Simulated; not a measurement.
# Ca2C2O6, a composed functional: a self-consistent calculation at fixed positions

Program: an electronic-structure code (development build), plane waves with its own PAW datasets. The cell matches entry 9015066 of the Crystallography Open Database, at 0.990 times its volume per atom.

## Input

Lengths are in Å, energies in eV and positions fractional. Keys for the starting density, mixing and convergence are left out.

```yaml
crystal:
  lattice:
    - [2.48012533, 1.43190374, 5.76328523]
    - [-2.48012533, 1.43190374, 5.76328523]
    - [0.0, -2.86379751, 5.76328523]
  atoms:
    - { symbol: Ca, position: [0.0, 0.0, 0.0] }
    - { symbol: Ca, position: [0.5, 0.5, 0.5] }
    - { symbol: C, position: [0.25, 0.25, 0.25] }
    - { symbol: C, position: [0.75, 0.75, 0.75] }
    - { symbol: O, position: [0.5015, 0.9985, 0.25] }
    - { symbol: O, position: [0.25, 0.5015, 0.9985] }
    - { symbol: O, position: [0.9985, 0.25, 0.5015] }
    - { symbol: O, position: [0.4985, 0.0015, 0.75] }
    - { symbol: O, position: [0.75, 0.4985, 0.0015] }
    - { symbol: O, position: [0.0015, 0.75, 0.4985] }
kpoints:
  mp_grid: { grid: [4, 4, 4], shift: [0.5, 0.5, 0.5] }
magnetization:
  spin_polarized: false
scf:
  occupations: { method: fermi_dirac, width: 0.0357 }
  lower_state_search: "off"
hamiltonian:
  pseudopotentials: { kind: paw }
  xc: { exchange: { b88: 0.62, rpw86: 0.38 }, correlation: lda }
basis:
  ecutwfc: 420
```

## Result

- Free energy: -7689.4349 eV per cell, -768.9435 eV per atom (its zero depends on the PAW datasets)
- Energy extrapolated to zero smearing: -7689.4349 eV per cell
- Valence electrons: 64
- k-points at the start of the run: 10
- Spin: not polarised

Electrons near each atom are the smooth valence density's integral over a sphere (radii in Å: Ca 1.40, C 1.06, O 0.95). The spheres may overlap, only waves up to 11 Å⁻¹ are summed, and the values aren't ionic charges.

| Atom | Electrons |
|---|---|
| Ca 1 | 8.50 |
| Ca 2 | 8.50 |
| C 3 | 6.46 |
| C 4 | 6.46 |
| O 5 | 6.08 |
| O 6 | 6.08 |
| O 7 | 6.08 |
| O 8 | 6.08 |
| O 9 | 6.08 |
| O 10 | 6.08 |

Long-wave Fourier components of the smooth valence density, as its integral over the cell times exp(-iG·r), in electrons:

| h k l | d, Å | Re | Im |
|---|---|---|---|
| 1 1 0 | 3.847 | -1.57 | 0.00 |
| 0 1 1 | 3.847 | -1.57 | 0.00 |
| 1 0 1 | 3.847 | -1.57 | 0.00 |
| 1 2 1 | 3.047 | 24.4 | 0.00 |
| 2 1 1 | 3.047 | 24.4 | 0.00 |
| 1 1 2 | 3.047 | 24.4 | 0.00 |
| 2 2 2 | 2.882 | -19.7 | 0.00 |
| 0 1 -1 | 2.480 | 4.51 | 0.00 |
| 1 0 -1 | 2.480 | 4.51 | 0.00 |
| 1 -1 0 | 2.480 | 4.51 | 0.00 |
| 0 2 1 | 2.278 | 14.7 | 0.00 |
| 1 2 0 | 2.278 | -14.7 | 0.00 |
| 0 1 2 | 2.278 | -14.7 | 0.00 |
| 1 0 2 | 2.278 | 14.7 | 0.00 |

This state isn't known to be the ground state.
